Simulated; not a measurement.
# PbNiF6, PBE +U: a self-consistent calculation at fixed positions

Program: an electronic-structure code (development build), plane waves with its own PAW datasets. The cell is strained, with displaced atoms. It was generated, and needn't be a real material.

## Input

Lengths are in Å, energies in eV and positions fractional. Keys for the starting density, mixing and convergence are left out.

```yaml
crystal:
  lattice:
    - [2.476051, 4.376453, -0.00906]
    - [-2.469043, 4.372407, 0.028646]
    - [-0.03611, -2.906155, 4.527293]
  atoms:
    - { symbol: Pb, position: [0.505442, 0.463816, 0.499697] }
    - { symbol: Ni, position: [0.990628, 0.003749, 0.986529] }
    - { symbol: F, position: [0.242975, 0.564415, 0.718617] }
    - { symbol: F, position: [0.910032, 0.239307, 0.773338] }
    - { symbol: F, position: [0.598304, 0.913069, 0.737407] }
    - { symbol: F, position: [0.763311, 0.386895, 0.240647] }
    - { symbol: F, position: [0.116629, 0.738742, 0.218275] }
    - { symbol: F, position: [0.397948, 0.076759, 0.242506] }
kpoints:
  mp_grid: { grid: [5, 5, 4], shift: [0.0, 0.0, 0.5] }
magnetization:
  spin_polarized: false
scf:
  occupations: { method: fermi_dirac }
  lower_state_search: "off"
hamiltonian:
  pseudopotentials: { kind: paw }
  xc: pbe
  hubbard:
    projectors: all-electron-ortho-atomic
    sites: [{ species: Ni, l: d, u_eff: 1.18 }]
basis:
  ecutwfc: 420
```

## Result

- Free energy: -22591.6090 eV per cell, -2823.9511 eV per atom (its zero depends on the PAW datasets)
- Energy extrapolated to zero smearing: -22591.5260 eV per cell
- Valence electrons: 74
- k-points at the start of the run: 50
- Spin: not polarised

Electrons near each atom are the smooth valence density's integral over a sphere (radii in Å: Pb 1.40, Ni 1.38, F 0.96). The spheres may overlap, only waves up to 11 Å⁻¹ are summed, and the values aren't ionic charges.

| Atom | Electrons |
|---|---|
| Pb 1 | 12.56 |
| Ni 2 | 18.29 |
| F 3 | 6.76 |
| F 4 | 6.80 |
| F 5 | 6.69 |
| F 6 | 6.71 |
| F 7 | 6.73 |
| F 8 | 6.76 |

Eigenvalues of the Hubbard occupation matrices (for one spin):

- Ni 2 3d: 0.50 0.67 0.99 0.99 1.00

Long-wave Fourier components of the smooth valence density, as its integral over the cell times exp(-iG·r), in electrons:

| h k l | d, Å | Re | Im |
|---|---|---|---|
| 0 0 1 | 4.533 | 6.50 | 1.18 |
| 1 1 -1 | 4.159 | 9.42 | -2.10 |
| 0 1 0 | 4.120 | 6.21 | -3.69 |
| 1 0 0 | 4.094 | 6.15 | 0.25 |
| 1 1 0 | 3.687 | 24.0 | 2.33 |
| 1 0 -1 | 3.657 | 27.2 | -0.23 |
| 0 1 -1 | 3.610 | 23.7 | -0.16 |
| 0 1 1 | 2.688 | 19.4 | 1.41 |
| 1 1 -2 | 2.679 | 14.6 | 0.02 |
| 1 0 1 | 2.655 | 18.6 | 2.52 |
| 2 1 -1 | 2.514 | 5.94 | 1.30 |
| 1 2 -1 | 2.510 | 2.89 | 0.68 |
| 1 -1 0 | 2.472 | 2.65 | 1.39 |
| 1 1 1 | 2.315 | 5.35 | -1.78 |

This state isn't known to be the ground state.
